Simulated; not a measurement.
# Pr2Te2, PBE +U: a self-consistent calculation at fixed positions

Program: an electronic-structure code (development build), plane waves with its own PAW datasets. The cell is a known structure type with other elements put in, at an estimated volume. It was generated, and needn't be a real material.

## Input

Lengths are in Å, energies in eV and positions fractional. Keys for the starting density, mixing and convergence are left out.

```yaml
crystal:
  lattice:
    - [0.0, 3.12529289, 3.12529289]
    - [3.12529289, 0.0, 3.12529289]
    - [6.25058578, 6.25058578, 0.0]
  atoms:
    - { symbol: Pr, position: [0.0, 0.0, 0.0], spin: 2.0 }
    - { symbol: Pr, position: [0.0, 0.0, 0.5], spin: -2.0 }
    - { symbol: Te, position: [0.5, 0.5, 0.25], spin: 0.0 }
    - { symbol: Te, position: [0.5, 0.5, 0.75], spin: 0.0 }
kpoints:
  mp_grid: { grid: [5, 5, 3], shift: [0.5, 0.5, 0.0] }
magnetization:
  spin_polarized: true
scf:
  occupations: { method: fermi_dirac }
hamiltonian:
  pseudopotentials: { kind: paw }
  xc: pbe
  hubbard:
    projectors: all-electron-ortho-atomic
    sites: [{ species: Pr, l: f, u_eff: 7.38 }]
basis:
  ecutwfc: 420
```

## Result

- Free energy: -27833.2901 eV per cell, -6958.3225 eV per atom (its zero depends on the PAW datasets)
- Energy extrapolated to zero smearing: -27833.2534 eV per cell
- Valence electrons: 58
- k-points at the start of the run: 38 (the crystal's symmetry wasn't imposed)
- Spin: collinear
- Total spin moment of the cell: about 0.0 μB

Electrons near each atom are the smooth valence density's integral over a sphere (radii in Å: Pr 1.40, Te 1.40). The spheres may overlap, only waves up to 11 Å⁻¹ are summed, and the values aren't ionic charges. The spin moments are the program's own, from other spheres that don't overlap.

| Atom | Electrons | Spin moment, μB |
|---|---|---|
| Pr 1 | 10.41 | 2.06 |
| Pr 2 | 10.41 | -2.06 |
| Te 3 | 14.32 | 0.00 |
| Te 4 | 14.32 | 0.00 |

Long-wave Fourier components of the smooth valence density, as its integral over the cell times exp(-iG·r), in electrons:

| h k l | d, Å | Re | Im |
|---|---|---|---|
| 0 0 2 | 3.609 | -7.83 | 0.00 |
| 0 1 0 | 3.609 | -7.82 | 0.00 |
| 1 0 0 | 3.609 | -7.83 | 0.00 |
| 1 1 2 | 3.609 | -7.81 | 0.00 |
| 0 1 2 | 3.125 | 31.2 | 0.00 |
| 1 0 2 | 3.125 | 31.2 | 0.00 |
| 1 1 0 | 3.125 | 31.2 | 0.00 |
| 0 1 -2 | 2.210 | 20.0 | 0.00 |
| 1 0 -2 | 2.210 | 19.9 | 0.00 |
| 1 1 4 | 2.210 | 19.9 | 0.00 |
| 1 -1 0 | 2.210 | 19.9 | 0.00 |
| 1 2 2 | 2.210 | 19.9 | 0.00 |
| 2 1 2 | 2.210 | 19.9 | 0.00 |
| 0 1 4 | 1.885 | -6.95 | 0.00 |

This state isn't known to be the ground state. An open f shell has many self-consistent states, and a run often ends in a higher one.
